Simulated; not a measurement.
# U2Ge2Pt2, PBEsol: a self-consistent calculation at fixed positions

Program: an electronic-structure code (development build), plane waves with its own PAW datasets. The cell matches entry 1535513 of the Crystallography Open Database, at 1.028 times its volume per atom.

## Input

Lengths are in Å, energies in eV and positions fractional. Keys for the starting density, mixing and convergence are left out.

```yaml
crystal:
  lattice:
    - [-2.184672, 3.62788, 3.793676]
    - [4.369344, 0.0, 0.0]
    - [2.184672, 3.62788, -3.793676]
  atoms:
    - { symbol: U, position: [0.2031, 0.7031, 0.7969] }
    - { symbol: U, position: [0.6375, 0.6375, 0.3625] }
    - { symbol: Ge, position: [0.6082, 0.3287, 0.9508] }
    - { symbol: Ge, position: [0.0492, 0.3287, 0.3918] }
    - { symbol: Pt, position: [0.208, 0.9995, 0.209] }
    - { symbol: Pt, position: [0.791, 0.9995, 0.792] }
kpoints:
  mp_grid: { grid: [4, 5, 4], shift: [0.0, 0.5, 0.0] }
magnetization:
  spin_polarized: false
scf:
  occupations: { method: fermi_dirac }
  lower_state_search: "off"
hamiltonian:
  pseudopotentials: { kind: paw }
  xc: pbesol
basis:
  ecutwfc: 420
```

## Result

- Free energy: -61089.9500 eV per cell, -10181.6583 eV per atom (its zero depends on the PAW datasets)
- Energy extrapolated to zero smearing: -61089.6748 eV per cell
- Valence electrons: 92
- k-points at the start of the run: 27
- Spin: not polarised

Electrons near each atom are the smooth valence density's integral over a sphere (radii in Å: U 1.40, Ge 1.40, Pt 1.40). The spheres may overlap, only waves up to 11 Å⁻¹ are summed, and the values aren't ionic charges.

| Atom | Electrons |
|---|---|
| U 1 | 10.86 |
| U 2 | 10.83 |
| Ge 3 | 13.24 |
| Ge 4 | 13.24 |
| Pt 5 | 17.14 |
| Pt 6 | 17.14 |

Long-wave Fourier components of the smooth valence density, as the integral over the cell of the density times exp(-iG·r), in electrons:

| h k l | d, Å | Re | Im |
|---|---|---|---|
| 1 0 0 | 5.244 | 6.31 | 2.00 |
| 0 0 1 | 5.244 | 6.31 | -2.00 |
| 1 0 -1 | 3.794 | 6.56 | 6.76 |
| 0 1 0 | 3.786 | 8.61 | -6.21 |
| 1 -1 -1 | 3.786 | 8.61 | -6.21 |
| 0 1 1 | 3.743 | 2.68 | 0.00 |
| 1 -1 0 | 3.743 | 2.68 | 0.00 |
| 1 0 1 | 3.628 | -27.5 | 0.00 |
| 0 1 -1 | 2.664 | 9.66 | -4.57 |
| 1 1 0 | 2.664 | 9.66 | -4.57 |
| 1 -1 -2 | 2.664 | 9.66 | -4.57 |
| 2 -1 -1 | 2.664 | 9.66 | -4.57 |
| 2 0 0 | 2.622 | -11.4 | -20.4 |
| 0 0 2 | 2.622 | -11.4 | 20.4 |

This state isn't known to be the ground state.
